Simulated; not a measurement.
# Pr2Si2Co2, HSE06: a self-consistent calculation at fixed positions

Program: an electronic-structure code (development build), plane waves with its own PAW datasets. The cell is a known structure type with other elements put in, at an estimated volume. It was generated, and needn't be a real material.

## Input

Lengths are in Å, energies in eV and positions fractional. Keys for the starting density, mixing and convergence are left out.

```yaml
crystal:
  lattice:
    - [4.20290848, 0.0, 0.0]
    - [0.0, 4.20290848, 0.0]
    - [0.0, 0.0, 6.81658253]
  atoms:
    - { symbol: Pr, position: [0.25, 0.25, 0.679], spin: 2.0 }
    - { symbol: Pr, position: [0.75, 0.75, 0.321], spin: 2.0 }
    - { symbol: Si, position: [0.25, 0.25, 0.175] }
    - { symbol: Si, position: [0.75, 0.75, 0.825] }
    - { symbol: Co, position: [0.75, 0.25, 0.0], spin: 3.0 }
    - { symbol: Co, position: [0.25, 0.75, 0.0], spin: 3.0 }
kpoints:
  mp_grid: { grid: [4, 4, 3], shift: [0, 0, 0] }
magnetization:
  spin_polarized: true
scf:
  occupations: { method: cold, width: 0.1127 }
hamiltonian:
  pseudopotentials: { kind: paw }
  xc: hse06
basis:
  ecutwfc: 420
```

## Result

- Free energy: -25400.1848 eV per cell, -4233.3641 eV per atom (its zero depends on the PAW datasets)
- Energy extrapolated to zero smearing: -25400.1864 eV per cell
- Valence electrons: 68
- k-points at the start of the run: 12
- Spin: collinear
- Total spin moment of the cell: about 7.9 μB

Electrons near each atom are the smooth valence density's integral over a sphere (radii in Å: Pr 1.40, Si 1.40, Co 1.39). The spheres may overlap, only waves up to 11 Å⁻¹ are summed, and the values aren't ionic charges. The spin moments are the program's own, from other spheres that don't overlap.

| Atom | Electrons | Spin moment, μB |
|---|---|---|
| Pr 1 | 10.39 | 2.02 |
| Pr 2 | 10.39 | 2.02 |
| Si 3 | 3.55 | -0.03 |
| Si 4 | 3.55 | -0.03 |
| Co 5 | 16.79 | 1.76 |
| Co 6 | 16.79 | 1.78 |

Long-wave Fourier components of the smooth valence density, as its integral over the cell times exp(-iG·r), in electrons:

| h k l | d, Å | Re | Im |
|---|---|---|---|
| 0 0 1 | 6.817 | 25.6 | 0.00 |
| 0 1 0 | 4.203 | 0.00 | 0.06 |
| 1 0 0 | 4.203 | 0.00 | -0.06 |
| 0 1 1 | 3.578 | 9.54 | -0.05 |
| 0 1 -1 | 3.578 | -9.54 | -0.05 |
| 1 0 1 | 3.578 | 9.54 | 0.05 |
| 1 0 -1 | 3.578 | -9.54 | 0.05 |
| 0 0 2 | 3.408 | 16.4 | 0.00 |
| 1 1 0 | 2.972 | 12.0 | 0.00 |
| 1 -1 0 | 2.972 | -12.1 | 0.00 |
| 1 1 1 | 2.724 | 27.3 | -0.01 |
| 1 1 -1 | 2.724 | 27.3 | -0.01 |
| 1 -1 1 | 2.724 | -27.3 | 0.00 |
| 1 -1 -1 | 2.724 | -27.3 | 0.00 |

This state isn't known to be the ground state. A hybrid can settle in a wrong state on a partly filled d or f shell, so these values are doubtful.
